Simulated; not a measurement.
# Er2Si6, PBE: a self-consistent calculation at fixed positions

Program: an electronic-structure code (development build), plane waves with its own PAW datasets. The cell is a known structure type with other elements put in, at an estimated volume. It was generated, and needn't be a real material.

## Input

Lengths are in Å, energies in eV and positions fractional. Keys for the starting density, mixing and convergence are left out.

```yaml
crystal:
  lattice:
    - [0.0, 4.03856434, 0.0]
    - [4.03856434, 0.0, 0.0]
    - [4.03856332, 4.03856332, -8.87751789]
  atoms:
    - { symbol: Er, position: [0.0, 0.0, 0.0], spin: 3.0 }
    - { symbol: Er, position: [0.0, 0.0, 0.5], spin: 3.0 }
    - { symbol: Si, position: [0.5, 0.5, 0.0], spin: 0.0 }
    - { symbol: Si, position: [0.5, 0.5, 0.5], spin: 0.0 }
    - { symbol: Si, position: [0.75, 0.25, 0.25], spin: 0.0 }
    - { symbol: Si, position: [0.75, 0.25, 0.75], spin: 0.0 }
    - { symbol: Si, position: [0.25, 0.75, 0.25], spin: 0.0 }
    - { symbol: Si, position: [0.25, 0.75, 0.75], spin: 0.0 }
kpoints:
  mp_grid: { grid: [5, 5, 2], shift: [0.5, 0.5, 0.0] }
magnetization:
  spin_polarized: true
scf:
  occupations: { method: cold, width: 0.0128 }
hamiltonian:
  pseudopotentials: { kind: paw }
  xc: pbe
basis:
  ecutwfc: 420
```

## Result

- Free energy: -27990.2697 eV per cell, -3498.7837 eV per atom (its zero depends on the PAW datasets)
- Energy extrapolated to zero smearing: -27990.2696 eV per cell
- Valence electrons: 68
- k-points at the start of the run: 26 (the crystal's symmetry wasn't imposed)
- Spin: collinear
- Total spin moment of the cell: about 4.5 μB

Electrons near each atom are the smooth valence density's integral over a sphere (radii in Å: Er 1.40, Si 1.40). The spheres may overlap, only waves up to 11 Å⁻¹ are summed, and the values aren't ionic charges. The spin moments are the program's own, from other spheres that don't overlap.

| Atom | Electrons | Spin moment, μB |
|---|---|---|
| Er 1 | 20.15 | 2.50 |
| Er 2 | 20.15 | 2.50 |
| Si 3 | 3.15 | -0.04 |
| Si 4 | 3.15 | -0.04 |
| Si 5 | 3.14 | -0.05 |
| Si 6 | 3.14 | -0.05 |
| Si 7 | 3.14 | -0.05 |
| Si 8 | 3.14 | -0.05 |

Long-wave Fourier components of the smooth valence density, as its integral over the cell times exp(-iG·r), in electrons:

| h k l | d, Å | Re | Im |
|---|---|---|---|
| 0 0 2 | 4.439 | 31.0 | 0.00 |
| 0 1 0 | 3.676 | 29.3 | 0.00 |
| 1 0 0 | 3.676 | 29.3 | 0.00 |
| 0 1 2 | 3.676 | 29.3 | 0.00 |
| 1 0 2 | 3.676 | 29.3 | 0.00 |
| 1 -1 0 | 2.856 | 26.1 | 0.00 |
| 1 1 2 | 2.856 | 26.1 | 0.00 |
| 1 1 0 | 2.402 | 26.7 | 0.00 |
| 1 -1 2 | 2.402 | 26.6 | 0.00 |
| 1 -1 -2 | 2.402 | 26.6 | 0.00 |
| 1 1 4 | 2.402 | 26.7 | 0.00 |
| 0 1 -2 | 2.387 | 23.4 | 0.00 |
| 1 0 -2 | 2.387 | 23.4 | 0.00 |
| 0 1 4 | 2.387 | 23.4 | 0.00 |

This state isn't known to be the ground state. An open f shell has many self-consistent states, and a run often ends in a higher one.
